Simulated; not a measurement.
# Sn2Eu2O6Ge, r2SCAN: a self-consistent calculation at fixed positions

Program: an electronic-structure code (development build), plane waves with its own PAW datasets. The cell is a crystal's, with a point defect. It was generated, and needn't be a real material.

## Input

Lengths are in Å, energies in eV and positions fractional. Keys for the starting density, mixing and convergence are left out.

```yaml
crystal:
  lattice:
    - [2.644262, -1.902652, -4.885916]
    - [-0.018901, 3.285432, -4.902448]
    - [3.688318, 1.88406, 4.898268]
  atoms:
    - { symbol: Sn, position: [0.154402, 0.143398, 0.46208] }
    - { symbol: Sn, position: [0.832333, 0.857554, 0.517108] }
    - { symbol: Eu, position: [0.36891, 0.378615, 0.116256] }
    - { symbol: Eu, position: [0.622864, 0.622358, 0.897113] }
    - { symbol: O, position: [0.571383, 0.948552, 0.731185] }
    - { symbol: O, position: [0.21333, 0.546711, 0.729123] }
    - { symbol: O, position: [0.951492, 0.244534, 0.71861] }
    - { symbol: O, position: [0.456457, 0.054809, 0.310436] }
    - { symbol: O, position: [0.808686, 0.443524, 0.300751] }
    - { symbol: O, position: [0.021062, 0.809845, 0.273216] }
    - { symbol: Ge, position: [0.945448, 0.068415, 0.04631] }
kpoints:
  mp_grid: { grid: [4, 4, 4], shift: [0.0, 0.0, 0.5] }
magnetization:
  spin_polarized: false
scf:
  occupations: { method: fermi_dirac, width: 0.0218 }
  lower_state_search: standard
hamiltonian:
  pseudopotentials: { kind: paw }
  xc: r2scan
total_charge: 1
basis:
  ecutwfc: 500
```

## Result

- Free energy: -37351.7071 eV per cell, -3395.6097 eV per atom (its zero depends on the PAW datasets)
- Energy extrapolated to zero smearing: -37351.6963 eV per cell
- Valence electrons: 111
- k-points at the start of the run: 32
- Spin: not polarised

Electrons near each atom are the smooth valence density's integral over a sphere (radii in Å: Sn 1.40, Eu 1.40, O 0.95, Ge 1.40). The spheres may overlap, only waves up to 11 Å⁻¹ are summed, and the values aren't ionic charges.

| Atom | Electrons |
|---|---|
| Sn 1 | 12.56 |
| Sn 2 | 12.26 |
| Eu 3 | 14.66 |
| Eu 4 | 14.70 |
| O 5 | 5.62 |
| O 6 | 5.61 |
| O 7 | 5.66 |
| O 8 | 5.72 |
| O 9 | 5.73 |
| O 10 | 5.70 |
| Ge 11 | 13.09 |

Long-wave Fourier components of the smooth valence density, as its integral over the cell times exp(-iG·r), in electrons:

| h k l | d, Å | Re | Im |
|---|---|---|---|
| 0 0 1 | 5.385 | 3.39 | -5.13 |
| 1 1 -1 | 4.895 | 8.83 | 2.84 |
| 0 1 0 | 4.835 | 7.56 | -5.75 |
| 1 0 0 | 4.814 | 8.04 | 5.48 |
| 0 1 -1 | 4.314 | -5.49 | 1.97 |
| 1 0 -1 | 4.297 | -4.62 | 6.70 |
| 1 1 0 | 4.293 | -1.26 | -0.61 |
| 1 1 -2 | 3.191 | -18.7 | 4.34 |
| 0 1 1 | 3.150 | -22.6 | -7.01 |
| 1 0 1 | 3.144 | -17.9 | -1.80 |
| 1 2 -1 | 2.950 | 32.1 | -1.06 |
| 2 1 -1 | 2.936 | 30.0 | 7.26 |
| 1 -1 0 | 2.916 | 29.2 | 8.80 |
| 0 1 -2 | 2.735 | 22.1 | 0.43 |

This state isn't known to be the ground state.
